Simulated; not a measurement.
# Ge4Zr2KZn4P3, a composed functional: a self-consistent calculation at fixed positions

Program: an electronic-structure code (development build), plane waves with its own PAW datasets. The cell is a stack of two films. It was generated, and needn't be a real material.

## Input

Lengths are in Å, energies in eV and positions fractional. Keys for the starting density, mixing and convergence are left out.

```yaml
crystal:
  lattice:
    - [3.950521, -0.015753, -0.003177]
    - [-0.015811, 3.930133, 0.002372]
    - [-0.015153, 0.011271, 18.751679]
  atoms:
    - { symbol: Ge, position: [0.181024, 0.476453, 0.063476] }
    - { symbol: Ge, position: [0.704768, 0.900833, 0.066509] }
    - { symbol: Zr, position: [0.163267, 0.003769, 0.174156] }
    - { symbol: Zr, position: [0.680355, 0.986099, 0.331785] }
    - { symbol: Ge, position: [0.181916, 0.459799, 0.285456] }
    - { symbol: Ge, position: [0.662072, 0.378442, 0.202958] }
    - { symbol: K, position: [0.772102, 0.968319, 0.907974] }
    - { symbol: Zn, position: [0.822149, 0.513563, 0.717411] }
    - { symbol: Zn, position: [0.322654, 0.007592, 0.719175] }
    - { symbol: Zn, position: [0.80164, 0.452809, 0.555694] }
    - { symbol: Zn, position: [0.360982, 0.09662, 0.556959] }
    - { symbol: P, position: [0.222686, 0.519072, 0.777226] }
    - { symbol: P, position: [0.300669, 0.51617, 0.461849] }
    - { symbol: P, position: [0.810434, 0.98519, 0.631205] }
kpoints:
  mp_grid: { grid: [5, 5, 1], shift: [0.0, 0.5, 0.0] }
magnetization:
  spin_polarized: false
scf:
  occupations: { method: fermi_dirac, width: 0.0352 }
  lower_state_search: "off"
hamiltonian:
  pseudopotentials: { kind: paw }
  xc: { exchange: r2scan, correlation: pbesol }
basis:
  ecutwfc: 500
```

## Result

- Free energy: -42789.9442 eV per cell, -3056.4246 eV per atom (its zero depends on the PAW datasets)
- Energy extrapolated to zero smearing: -42789.9304 eV per cell
- Valence electrons: 152
- k-points at the start of the run: 13
- Spin: not polarised

Electrons near each atom are the smooth valence density's integral over a sphere (radii in Å: Ge 1.40, Zr 1.40, K 1.40, Zn 1.40, P 1.39). The spheres may overlap, only waves up to 11 Å⁻¹ are summed, and the values aren't ionic charges.

| Atom | Electrons |
|---|---|
| Ge 1 | 12.94 |
| Ge 2 | 12.98 |
| Zr 3 | 10.25 |
| Zr 4 | 9.75 |
| Ge 5 | 13.24 |
| Ge 6 | 13.33 |
| K 7 | 7.83 |
| Zn 8 | 11.79 |
| Zn 9 | 11.55 |
| Zn 10 | 11.47 |
| Zn 11 | 11.51 |
| P 12 | 5.13 |
| P 13 | 4.31 |
| P 14 | 4.91 |

Long-wave Fourier components of the smooth valence density, as its integral over the cell times exp(-iG·r), in electrons:

| h k l | d, Å | Re | Im |
|---|---|---|---|
| 0 0 1 | 18.752 | -0.79 | -14.9 |
| 0 0 2 | 9.376 | -17.8 | -37.9 |
| 0 0 3 | 6.251 | 5.14 | 0.53 |
| 0 0 4 | 4.688 | 17.9 | -20.7 |
| 1 0 0 | 3.950 | -0.46 | 4.97 |
| 0 1 0 | 3.930 | -3.61 | -11.0 |
| 1 0 -1 | 3.867 | 9.75 | 2.20 |
| 1 0 1 | 3.864 | 2.08 | 3.29 |
| 0 1 1 | 3.847 | -1.60 | 18.7 |
| 0 1 -1 | 3.845 | 11.0 | 2.46 |
| 0 0 5 | 3.750 | -22.9 | 13.5 |
| 1 0 -2 | 3.643 | -1.66 | 5.44 |
| 1 0 2 | 3.638 | -2.15 | 5.35 |
| 0 1 2 | 3.626 | 1.17 | 8.02 |

This state isn't known to be the ground state.
